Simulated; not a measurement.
# YClSnBaNi2, r2SCAN: a self-consistent calculation at fixed positions

Program: an electronic-structure code (development build), plane waves with its own PAW datasets. The cell is a stack of two films. It was generated, and needn't be a real material.

## Input

Lengths are in Å, energies in eV and positions fractional. Keys for the starting density, mixing and convergence are left out.

```yaml
crystal:
  lattice:
    - [4.668982, -0.119587, -0.104991]
    - [2.230925, 4.119877, 0.011688]
    - [-0.195003, 0.137652, 8.57306]
  atoms:
    - { symbol: "Y", position: [0.414872, 0.312396, 0.30245] }
    - { symbol: Cl, position: [0.747211, 0.650797, 0.09504] }
    - { symbol: Sn, position: [0.807281, 0.617813, 0.51019] }
    - { symbol: Ba, position: [0.460685, 0.284653, 0.755427] }
    - { symbol: Ni, position: [0.114873, 0.9735, 0.627612], spin: 2.0 }
    - { symbol: Ni, position: [0.786827, 0.638433, 0.880514], spin: 2.0 }
kpoints:
  mp_grid: { grid: [4, 4, 2], shift: [0.0, 0.0, 0.5] }
magnetization:
  spin_polarized: true
scf:
  occupations: { method: fermi_dirac }
hamiltonian:
  pseudopotentials: { kind: paw }
  xc: r2scan
basis:
  ecutwfc: 500
```

## Result

- Free energy: -28637.2825 eV per cell, -4772.8804 eV per atom (its zero depends on the PAW datasets)
- Energy extrapolated to zero smearing: -28637.2373 eV per cell
- Valence electrons: 78
- k-points at the start of the run: 16
- Spin: collinear, with every site's spin moment under 0.01 μB

Electrons near each atom are the smooth valence density's integral over a sphere (radii in Å: Y 1.40, Cl 1.28, Sn 1.40, Ba 1.40, Ni 1.38). The spheres may overlap, only waves up to 11 Å⁻¹ are summed, and the values aren't ionic charges.

| Atom | Electrons |
|---|---|
| Y 1 | 8.65 |
| Cl 2 | 6.60 |
| Sn 3 | 12.32 |
| Ba 4 | 7.49 |
| Ni 5 | 17.31 |
| Ni 6 | 18.07 |

Long-wave Fourier components of the smooth valence density, as its integral over the cell times exp(-iG·r), in electrons:

| h k l | d, Å | Re | Im |
|---|---|---|---|
| 0 0 1 | 8.564 | -10.0 | 21.0 |
| 0 0 2 | 4.282 | 1.66 | -1.01 |
| 0 1 0 | 4.174 | -9.07 | 13.7 |
| 1 0 0 | 4.158 | 7.52 | 14.6 |
| 1 1 0 | 3.987 | -14.5 | -10.6 |
| 1 0 -1 | 3.822 | -4.39 | 2.08 |
| 0 1 1 | 3.797 | -20.4 | 11.4 |
| 0 1 -1 | 3.709 | -2.74 | -1.38 |
| 1 0 1 | 3.663 | -9.77 | 24.3 |
| 1 1 -1 | 3.647 | -22.7 | -1.46 |
| 1 1 1 | 3.582 | -2.32 | 2.95 |
| 1 0 -2 | 3.067 | 26.3 | 23.8 |
| 0 1 2 | 3.034 | -7.08 | -6.52 |
| 1 1 -2 | 2.953 | -1.89 | 8.69 |

This state isn't known to be the ground state.
